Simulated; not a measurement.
# CaF6Ti, r2SCAN +U: a self-consistent calculation at fixed positions

Program: an electronic-structure code (development build), plane waves with its own PAW datasets. The cell is strained, with displaced atoms. It was generated, and needn't be a real material.

## Input

Lengths are in Å, energies in eV and positions fractional. Keys for the starting density, mixing and convergence are left out.

```yaml
crystal:
  lattice:
    - [2.94777, 1.700306, 4.813635]
    - [-2.950974, 1.703304, 4.814536]
    - [-2.946775, -5.109097, 0.002279]
  atoms:
    - { symbol: Ca, position: [0.00778, 0.493348, 0.505488] }
    - { symbol: F, position: [0.465995, 0.723214, 0.231124] }
    - { symbol: F, position: [0.950017, 0.231558, 0.715054] }
    - { symbol: F, position: [0.958527, 0.231245, 0.235358] }
    - { symbol: F, position: [0.534202, 0.279314, 0.766112] }
    - { symbol: F, position: [0.041628, 0.767344, 0.767829] }
    - { symbol: F, position: [0.035766, 0.77061, 0.274987] }
    - { symbol: Ti, position: [0.010209, 0.995935, 0.006127] }
kpoints:
  mp_grid: { grid: [4, 4, 4], shift: [0.0, 0.0, 0.0] }
magnetization:
  spin_polarized: false
scf:
  occupations: { method: fermi_dirac }
hamiltonian:
  pseudopotentials: { kind: paw }
  xc: r2scan
  hubbard:
    projectors: all-electron-ortho-atomic
    sites: [{ species: Ti, l: d, u_eff: 6.08 }]
basis:
  ecutwfc: 500
```

## Result

- Free energy: -9192.7993 eV per cell, -1149.0999 eV per atom (its zero depends on the PAW datasets)
- Energy extrapolated to zero smearing: -9192.7993 eV per cell
- Valence electrons: 64
- k-points at the start of the run: 36
- Spin: not polarised

Electrons near each atom are the smooth valence density's integral over a sphere (radii in Å: Ca 1.40, F 0.96, Ti 1.40). The spheres may overlap, only waves up to 11 Å⁻¹ are summed, and the values aren't ionic charges.

| Atom | Electrons |
|---|---|
| Ca 1 | 8.55 |
| F 2 | 6.76 |
| F 3 | 6.75 |
| F 4 | 6.75 |
| F 5 | 6.75 |
| F 6 | 6.75 |
| F 7 | 6.75 |
| Ti 8 | 11.22 |

Eigenvalues of the Hubbard occupation matrices (for one spin):

- Ti 8 3d: 0.10 0.11 0.11 0.25 0.25

Long-wave Fourier components of the smooth valence density, as its integral over the cell times exp(-iG·r), in electrons:

| h k l | d, Å | Re | Im |
|---|---|---|---|
| 0 0 1 | 4.819 | 1.81 | -0.13 |
| 0 1 0 | 4.818 | 2.29 | -0.09 |
| 1 1 0 | 4.815 | 16.3 | -0.10 |
| 1 0 -1 | 4.814 | 1.84 | -0.11 |
| 1 0 0 | 4.172 | 27.2 | -0.33 |
| 0 1 1 | 4.171 | 27.0 | 0.32 |
| 1 1 -1 | 4.170 | 27.2 | 0.07 |
| 0 1 -1 | 2.952 | 1.34 | 1.63 |
| 1 1 1 | 2.950 | 2.16 | -0.06 |
| 1 -1 -1 | 2.949 | 1.33 | -0.49 |
| 1 2 0 | 2.949 | 2.41 | -0.43 |
| 1 0 -2 | 2.949 | 1.39 | -0.01 |
| 2 1 -1 | 2.947 | 2.42 | -0.76 |
| 1 0 1 | 2.517 | -2.84 | -0.61 |

This state isn't known to be the ground state.
